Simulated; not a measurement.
# N2NiNa, B3LYP: a self-consistent calculation at fixed positions

Program: an electronic-structure code (development build), plane waves with its own PAW datasets. The cell is a known structure type with other elements put in, at an estimated volume. It was generated, and needn't be a real material.

## Input

Lengths are in Å, energies in eV and positions fractional. Keys for the starting density, mixing and convergence are left out.

```yaml
crystal:
  lattice:
    - [0.0, 2.85546885, 0.0]
    - [2.66077773, -1.42773492, 0.0]
    - [-0.70621943, 1.42773492, -5.22770424]
  atoms:
    - { symbol: "N", position: [0.278, 0.761, 0.205] }
    - { symbol: "N", position: [0.722, 0.239, 0.795] }
    - { symbol: Ni, position: [0.0, 0.0, 0.0], spin: 2.0 }
    - { symbol: Na, position: [0.5, 0.5, 0.5] }
kpoints:
  mp_grid: { grid: [7, 7, 4], shift: [0, 0, 0] }
magnetization:
  spin_polarized: true
scf:
  occupations: { method: fermi_dirac }
hamiltonian:
  pseudopotentials: { kind: paw }
  xc: b3lyp
basis:
  ecutwfc: 420
```

## Result

- Free energy: -8103.7350 eV per cell, -2025.9337 eV per atom (its zero depends on the PAW datasets)
- Energy extrapolated to zero smearing: -8103.7276 eV per cell
- Valence electrons: 37
- k-points at the start of the run: 99
- Spin: collinear
- Total spin moment of the cell: about -1.0 μB

Electrons near each atom are the smooth valence density's integral over a sphere (radii in Å: N 1.02, Ni 1.38, Na 1.40). The spheres may overlap, only waves up to 11 Å⁻¹ are summed, and the values aren't ionic charges. The spin moments are the program's own, from other spheres that don't overlap.

| Atom | Electrons | Spin moment, μB |
|---|---|---|
| N 1 | 4.72 | -0.64 |
| N 2 | 4.72 | -0.64 |
| Ni 3 | 18.36 | 0.56 |
| Na 4 | 8.76 | -0.01 |

Long-wave Fourier components of the smooth valence density, as its integral over the cell times exp(-iG·r), in electrons:

| h k l | d, Å | Re | Im |
|---|---|---|---|
| 0 0 1 | 5.228 | 10.6 | 0.00 |
| 0 1 0 | 2.637 | 6.73 | 0.00 |
| 0 0 2 | 2.614 | 13.7 | 0.00 |
| 0 1 -1 | 2.492 | 13.0 | 0.00 |
| 1 -1 1 | 2.478 | 5.11 | 0.00 |
| 1 0 0 | 2.478 | 5.11 | 0.00 |
| 1 0 1 | 2.407 | 12.6 | 0.00 |
| 1 -1 0 | 2.407 | 12.6 | 0.00 |
| 0 1 1 | 2.237 | 22.1 | 0.00 |
| 1 -1 2 | 2.102 | 20.3 | 0.00 |
| 1 0 -1 | 2.102 | 20.3 | 0.00 |
| 0 1 -2 | 1.995 | 2.81 | 0.00 |
| 1 -1 -1 | 1.978 | 3.61 | 0.00 |
| 1 0 2 | 1.978 | 3.61 | 0.00 |

This state isn't known to be the ground state.
